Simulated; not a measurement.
# K2PtCl6, PBEsol: a self-consistent calculation at fixed positions

Program: an electronic-structure code (development build), plane waves with its own PAW datasets. The cell is a known structure type with other elements put in, then strained and with its atoms displaced. It was generated, and needn't be a real material.

## Input

Lengths are in Å, energies in eV and positions fractional. Keys for the starting density, mixing and convergence are left out.

```yaml
crystal:
  lattice:
    - [0.043546, 4.828205, 4.742364]
    - [4.985323, -0.03234, 4.81825]
    - [5.000406, 4.919175, -0.047424]
  atoms:
    - { symbol: K, position: [0.247128, 0.248973, 0.243699] }
    - { symbol: K, position: [0.7531, 0.733514, 0.763181] }
    - { symbol: Pt, position: [0.976344, 0.006089, 0.006334] }
    - { symbol: Cl, position: [0.77313, 0.245223, 0.226] }
    - { symbol: Cl, position: [0.247799, 0.742867, 0.242616] }
    - { symbol: Cl, position: [0.229648, 0.79325, 0.769285] }
    - { symbol: Cl, position: [0.710341, 0.243316, 0.776874] }
    - { symbol: Cl, position: [0.22092, 0.266625, 0.742237] }
    - { symbol: Cl, position: [0.755147, 0.76013, 0.23883] }
kpoints:
  mp_grid: { grid: [3, 3, 3], shift: [0.0, 0.0, 0.5] }
magnetization:
  spin_polarized: false
scf:
  occupations: { method: fermi_dirac, width: 0.017 }
  lower_state_search: "off"
hamiltonian:
  pseudopotentials: { kind: paw }
  xc: pbesol
basis:
  ecutwfc: 420
```

## Result

- Free energy: -21791.3115 eV per cell, -2421.2568 eV per atom (its zero depends on the PAW datasets)
- Energy extrapolated to zero smearing: -21791.3115 eV per cell
- Valence electrons: 78
- k-points at the start of the run: 14
- Spin: not polarised

Electrons near each atom are the smooth valence density's integral over a sphere (radii in Å: K 1.40, Pt 1.40, Cl 1.28). The spheres may overlap, only waves up to 11 Å⁻¹ are summed, and the values aren't ionic charges.

| Atom | Electrons |
|---|---|
| K 1 | 7.79 |
| K 2 | 7.79 |
| Pt 3 | 17.15 |
| Cl 4 | 6.25 |
| Cl 5 | 6.13 |
| Cl 6 | 6.28 |
| Cl 7 | 6.15 |
| Cl 8 | 6.17 |
| Cl 9 | 6.26 |

Long-wave Fourier components of the smooth valence density, as the integral over the cell of the density times exp(-iG·r), in electrons:

| h k l | d, Å | Re | Im |
|---|---|---|---|
| 0 0 1 | 5.702 | 19.1 | -0.66 |
| 0 1 0 | 5.680 | 16.0 | -0.84 |
| 1 1 1 | 5.627 | 17.2 | 0.85 |
| 1 0 0 | 5.561 | 16.8 | 2.11 |
| 0 1 1 | 4.971 | 12.0 | -0.95 |
| 1 0 1 | 4.888 | 11.3 | 2.65 |
| 1 1 0 | 4.803 | 11.0 | 1.41 |
| 1 1 2 | 3.506 | 15.2 | 1.78 |
| 0 1 -1 | 3.470 | 14.8 | 0.12 |
| 1 -1 0 | 3.465 | 14.8 | 1.27 |
| 1 2 1 | 3.464 | 15.2 | 4.82 |
| 1 0 -1 | 3.443 | 14.5 | 4.06 |
| 2 1 1 | 3.383 | 14.8 | -1.02 |
| 0 1 2 | 2.995 | 8.77 | -1.12 |

This state isn't known to be the ground state.
